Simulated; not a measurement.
# OsMgBa2O6, LDA +U: a self-consistent calculation at fixed positions

Program: an electronic-structure code (development build), plane waves with its own PAW datasets. The cell is a known structure type with other elements put in, at an estimated volume. It was generated, and needn't be a real material.

## Input

Lengths are in Å, energies in eV and positions fractional. Keys for the starting density, mixing and convergence are left out.

```yaml
crystal:
  lattice:
    - [0.0, 3.98878642, 3.98878642]
    - [3.98878642, 0.0, 3.98878642]
    - [3.98878642, 3.98878642, 0.0]
  atoms:
    - { symbol: Os, position: [0.0, 0.0, 0.0], spin: 2.0 }
    - { symbol: Mg, position: [0.5, 0.5, 0.5] }
    - { symbol: Ba, position: [0.25, 0.25, 0.25] }
    - { symbol: Ba, position: [0.75, 0.75, 0.75] }
    - { symbol: O, position: [0.76323796, 0.23676204, 0.23676204] }
    - { symbol: O, position: [0.23676204, 0.76323796, 0.76323796] }
    - { symbol: O, position: [0.23676204, 0.76323796, 0.23676204] }
    - { symbol: O, position: [0.76323796, 0.23676204, 0.76323796] }
    - { symbol: O, position: [0.23676204, 0.23676204, 0.76323796] }
    - { symbol: O, position: [0.76323796, 0.76323796, 0.23676204] }
kpoints:
  mp_grid: { grid: [4, 4, 4], shift: [0.0, 0.0, 0.0] }
magnetization:
  spin_polarized: true
scf:
  occupations: { method: fermi_dirac, width: 0.0375 }
hamiltonian:
  pseudopotentials: { kind: paw }
  xc: lda
  hubbard:
    sites: [{ species: Os, l: d, u_eff: 2.49 }]
    projectors: all-electron-ortho-atomic
basis:
  ecutwfc: 420
```

## Result

- Free energy: -27916.5219 eV per cell, -2791.6522 eV per atom (its zero depends on the PAW datasets)
- Energy extrapolated to zero smearing: -27916.5106 eV per cell
- Valence electrons: 82
- k-points at the start of the run: 8
- Spin: collinear
- Total spin moment of the cell: about 2.0 μB

Electrons near each atom are the smooth valence density's integral over a sphere (radii in Å: Os 1.40, Mg 1.40, Ba 1.40, O 0.95). The spheres may overlap, only waves up to 11 Å⁻¹ are summed, and the values aren't ionic charges. The spin moments are the program's own, from other spheres that don't overlap.

| Atom | Electrons | Spin moment, μB |
|---|---|---|
| Os 1 | 16.21 | 0.82 |
| Mg 2 | 9.60 | 0.00 |
| Ba 3 | 7.43 | 0.02 |
| Ba 4 | 7.43 | 0.02 |
| O 5 | 5.73 | 0.07 |
| O 6 | 5.73 | 0.07 |
| O 7 | 5.73 | 0.07 |
| O 8 | 5.73 | 0.07 |
| O 9 | 5.73 | 0.07 |
| O 10 | 5.73 | 0.07 |

Eigenvalues of the Hubbard occupation matrices (spin up; spin down):

- Os 1 5d: 0.47 0.47 0.85 0.85 0.85; 0.45 0.45 0.45 0.45 0.45

Long-wave Fourier components of the smooth valence density, as its integral over the cell times exp(-iG·r), in electrons:

| h k l | d, Å | Re | Im |
|---|---|---|---|
| 0 1 0 | 4.606 | 6.40 | 0.00 |
| 1 0 0 | 4.606 | 6.40 | 0.00 |
| 1 1 1 | 4.606 | 6.40 | 0.00 |
| 0 0 1 | 4.606 | 6.40 | 0.00 |
| 0 1 1 | 3.989 | 18.9 | 0.00 |
| 1 0 1 | 3.989 | 18.9 | 0.00 |
| 1 1 0 | 3.989 | 18.9 | 0.00 |
| 1 1 2 | 2.821 | 12.9 | 0.00 |
| 1 2 1 | 2.821 | 12.9 | 0.00 |
| 1 -1 0 | 2.821 | 12.9 | 0.00 |
| 2 1 1 | 2.821 | 12.9 | 0.00 |
| 0 1 -1 | 2.821 | 12.9 | 0.00 |
| 1 0 -1 | 2.821 | 12.9 | 0.00 |
| 1 2 2 | 2.405 | -0.17 | 0.00 |

This state isn't known to be the ground state.
